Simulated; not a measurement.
# Ho2O2Cl2, PBE +U: a self-consistent calculation at fixed positions

Program: an electronic-structure code (development build), plane waves with its own PAW datasets. The cell is strained, with displaced atoms. It was generated, and needn't be a real material.

## Input

Lengths are in Å, energies in eV and positions fractional. Keys for the starting density, mixing and convergence are left out.

```yaml
crystal:
  lattice:
    - [3.910495, 0.122912, 0.097653]
    - [0.122912, 3.800025, -0.011434]
    - [0.165606, -0.019391, 6.520815]
  atoms:
    - { symbol: Ho, position: [0.02285, 0.518823, 0.194531] }
    - { symbol: Ho, position: [0.488856, 0.980111, 0.830813] }
    - { symbol: O, position: [0.999797, 0.971538, 0.003776] }
    - { symbol: O, position: [0.50006, 0.482918, 0.010727] }
    - { symbol: Cl, position: [0.010856, 0.497929, 0.61964] }
    - { symbol: Cl, position: [0.523492, 0.011471, 0.368956] }
kpoints:
  mp_grid: { grid: [5, 5, 3], shift: [0.0, 0.0, 0.5] }
magnetization:
  spin_polarized: true
scf:
  occupations: { method: gaussian, width: 0.029 }
hamiltonian:
  pseudopotentials: { kind: paw }
  xc: pbe
  hubbard:
    projectors: all-electron-ortho-atomic
    sites: [{ species: Ho, l: f, u_eff: 2.82 }]
basis:
  ecutwfc: 420
```

## Result

- Free energy: -25943.9217 eV per cell, -4323.9869 eV per atom (its zero depends on the PAW datasets)
- Energy extrapolated to zero smearing: -25943.9217 eV per cell
- Valence electrons: 68
- k-points at the start of the run: 38
- Spin: collinear
- Total spin moment of the cell: about 0.0 μB

Electrons near each atom are the smooth valence density's integral over a sphere (radii in Å: Ho 1.40, O 0.95, Cl 1.28). The spheres may overlap, only waves up to 11 Å⁻¹ are summed, and the values aren't ionic charges. The spin moments are the program's own, from other spheres that don't overlap.

| Atom | Electrons | Spin moment, μB |
|---|---|---|
| Ho 1 | 18.94 | -3.88 |
| Ho 2 | 18.91 | 3.89 |
| O 3 | 5.76 | 0.00 |
| O 4 | 5.76 | 0.00 |
| Cl 5 | 6.30 | 0.00 |
| Cl 6 | 6.31 | 0.00 |

Long-wave Fourier components of the smooth valence density, as its integral over the cell times exp(-iG·r), in electrons:

| h k l | d, Å | Re | Im |
|---|---|---|---|
| 0 0 1 | 6.514 | 18.3 | -2.07 |
| 1 0 0 | 3.901 | -0.07 | -2.94 |
| 0 1 0 | 3.794 | -0.10 | 3.72 |
| 1 0 1 | 3.424 | -2.79 | -21.6 |
| 0 1 -1 | 3.291 | 2.39 | -18.2 |
| 1 0 -1 | 3.274 | -1.89 | 18.4 |
| 0 1 1 | 3.267 | 2.03 | 22.2 |
| 0 0 2 | 3.257 | -8.73 | 2.08 |
| 1 1 0 | 2.811 | -22.7 | 2.97 |
| 1 -1 0 | 2.637 | -21.9 | 0.25 |
| 1 1 1 | 2.610 | 7.75 | 0.95 |
| 1 0 2 | 2.565 | -3.34 | -21.1 |
| 1 1 -1 | 2.553 | -3.05 | 0.24 |
| 0 1 -2 | 2.482 | 2.60 | -24.1 |

This state isn't known to be the ground state. An open f shell has many self-consistent states, and a run often ends in a higher one.
